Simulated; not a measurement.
# K4F10Sb2, PBE: a self-consistent calculation at fixed positions

Program: an electronic-structure code (development build), plane waves with its own PAW datasets. The cell is strained, with displaced atoms. It was generated, and needn't be a real material.

## Input

Lengths are in Å, energies in eV and positions fractional. Keys for the starting density, mixing and convergence are left out.

```yaml
crystal:
  lattice:
    - [6.295661, -0.000768, 0.004318]
    - [3.148671, -6.864201, 0.008586]
    - [-0.004488, 0.006109, -6.524576]
  atoms:
    - { symbol: K, position: [0.734335, 0.488376, 0.730553] }
    - { symbol: K, position: [0.22008, 0.524678, 0.229531] }
    - { symbol: F, position: [0.362195, 0.766472, 0.95671] }
    - { symbol: F, position: [0.657051, 0.264018, 0.462784] }
    - { symbol: F, position: [0.084038, 0.260694, 0.037194] }
    - { symbol: F, position: [0.870574, 0.767312, 0.512578] }
    - { symbol: F, position: [0.627475, 0.245245, 0.039786] }
    - { symbol: F, position: [0.36482, 0.737618, 0.552326] }
    - { symbol: F, position: [0.838054, 0.791608, 0.957583] }
    - { symbol: F, position: [0.108419, 0.236003, 0.458425] }
    - { symbol: F, position: [0.233782, 0.538379, 0.735666] }
    - { symbol: F, position: [0.76113, 0.47156, 0.234506] }
    - { symbol: K, position: [0.575243, 0.865573, 0.257244] }
    - { symbol: K, position: [0.451216, 0.149217, 0.730974] }
    - { symbol: Sb, position: [0.081894, 0.837534, 0.711705] }
    - { symbol: Sb, position: [0.915328, 0.165005, 0.240206] }
kpoints:
  mp_grid: { grid: [3, 3, 3], shift: [0.0, 0.0, 0.0] }
magnetization:
  spin_polarized: false
scf:
  occupations: { method: fermi_dirac }
  lower_state_search: "off"
hamiltonian:
  pseudopotentials: { kind: paw }
  xc: pbe
basis:
  ecutwfc: 420
```

## Result

- Free energy: -27216.6311 eV per cell, -1701.0394 eV per atom (its zero depends on the PAW datasets)
- Energy extrapolated to zero smearing: -27216.6311 eV per cell
- Valence electrons: 136
- k-points at the start of the run: 14
- Spin: not polarised

Electrons near each atom are the smooth valence density's integral over a sphere (radii in Å: K 1.40, F 0.96, Sb 1.40). The spheres may overlap, only waves up to 11 Å⁻¹ are summed, and the values aren't ionic charges.

| Atom | Electrons |
|---|---|
| K 1 | 7.83 |
| K 2 | 7.80 |
| F 3 | 6.66 |
| F 4 | 6.72 |
| F 5 | 6.72 |
| F 6 | 6.72 |
| F 7 | 6.70 |
| F 8 | 6.76 |
| F 9 | 6.66 |
| F 10 | 6.71 |
| F 11 | 6.71 |
| F 12 | 6.70 |
| K 13 | 7.89 |
| K 14 | 7.85 |
| Sb 15 | 13.17 |
| Sb 16 | 13.22 |

Long-wave Fourier components of the smooth valence density, as the integral over the cell of the density times exp(-iG·r), in electrons:

| h k l | d, Å | Re | Im |
|---|---|---|---|
| 0 1 0 | 6.864 | -3.14 | 0.27 |
| 0 0 1 | 6.525 | -3.33 | -0.65 |
| 1 1 0 | 5.723 | 15.6 | -0.26 |
| 1 0 0 | 5.722 | 11.6 | 4.77 |
| 0 1 -1 | 4.733 | 22.0 | -2.75 |
| 0 1 1 | 4.724 | -22.0 | -2.67 |
| 1 1 -1 | 4.307 | 13.3 | -3.96 |
| 1 0 -1 | 4.303 | -19.0 | 5.80 |
| 1 0 1 | 4.301 | 15.1 | -2.27 |
| 1 1 1 | 4.298 | -19.0 | 1.52 |
| 1 2 0 | 3.702 | -12.6 | 0.00 |
| 1 -1 0 | 3.701 | -8.93 | 3.89 |
| 0 2 0 | 3.432 | -34.8 | 3.76 |
| 0 0 2 | 3.262 | -9.57 | -9.44 |

This state isn't known to be the ground state.
